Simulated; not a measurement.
# Nb2V2Sb2, a composed functional: a self-consistent calculation at fixed positions

Program: an electronic-structure code (development build), plane waves with its own PAW datasets. The cell is a known structure type with other elements put in, at an estimated volume. It was generated, and needn't be a real material.

## Input

Lengths are in Å, energies in eV and positions fractional. Keys for the starting density, mixing and convergence are left out.

```yaml
crystal:
  lattice:
    - [3.955711, 0.0, 0.0]
    - [0.0, 3.955711, 0.0]
    - [0.0, 0.0, 6.890079]
  atoms:
    - { symbol: Nb, position: [0.0, 0.5, 0.351] }
    - { symbol: Nb, position: [0.5, 0.0, 0.649] }
    - { symbol: V, position: [0.0, 0.0, 0.0] }
    - { symbol: V, position: [0.5, 0.5, 0.0] }
    - { symbol: Sb, position: [0.0, 0.5, 0.727] }
    - { symbol: Sb, position: [0.5, 0.0, 0.273] }
kpoints:
  mp_grid: { grid: [5, 5, 3], shift: [0.5, 0.5, 0.5] }
magnetization:
  spin_polarized: false
scf:
  occupations: { method: fermi_dirac, width: 0.0266 }
  lower_state_search: "off"
hamiltonian:
  pseudopotentials: { kind: paw }
  xc: { exchange: r2scan, correlation: pbesol }
basis:
  ecutwfc: 500
```

## Result

- Free energy: -27999.6930 eV per cell, -4666.6155 eV per atom (its zero depends on the PAW datasets)
- Energy extrapolated to zero smearing: -27999.6884 eV per cell
- Valence electrons: 82
- k-points at the start of the run: 12
- Spin: not polarised

Electrons near each atom are the smooth valence density's integral over a sphere (radii in Å: Nb 1.40, V 1.40, Sb 1.40). The spheres may overlap, only waves up to 11 Å⁻¹ are summed, and the values aren't ionic charges.

| Atom | Electrons |
|---|---|
| Nb 1 | 11.34 |
| Nb 2 | 11.34 |
| V 3 | 12.24 |
| V 4 | 12.24 |
| Sb 5 | 13.61 |
| Sb 6 | 13.61 |

Long-wave Fourier components of the smooth valence density, as its integral over the cell times exp(-iG·r), in electrons:

| h k l | d, Å | Re | Im |
|---|---|---|---|
| 0 0 1 | 6.890 | 6.40 | 0.00 |
| 0 0 2 | 3.445 | -5.18 | 0.00 |
| 0 1 1 | 3.430 | 0.00 | -6.97 |
| 0 1 -1 | 3.430 | 0.00 | 6.97 |
| 1 0 1 | 3.430 | 0.00 | 6.97 |
| 1 0 -1 | 3.430 | 0.00 | -6.97 |
| 1 1 0 | 2.797 | -13.5 | 0.00 |
| 1 -1 0 | 2.797 | -13.5 | 0.00 |
| 0 1 2 | 2.598 | 0.00 | -6.17 |
| 0 1 -2 | 2.598 | 0.00 | 6.17 |
| 1 0 2 | 2.598 | 0.00 | 6.17 |
| 1 0 -2 | 2.598 | 0.00 | -6.17 |
| 1 1 1 | 2.592 | 23.7 | 0.00 |
| 1 1 -1 | 2.592 | 23.7 | 0.00 |

This state isn't known to be the ground state.
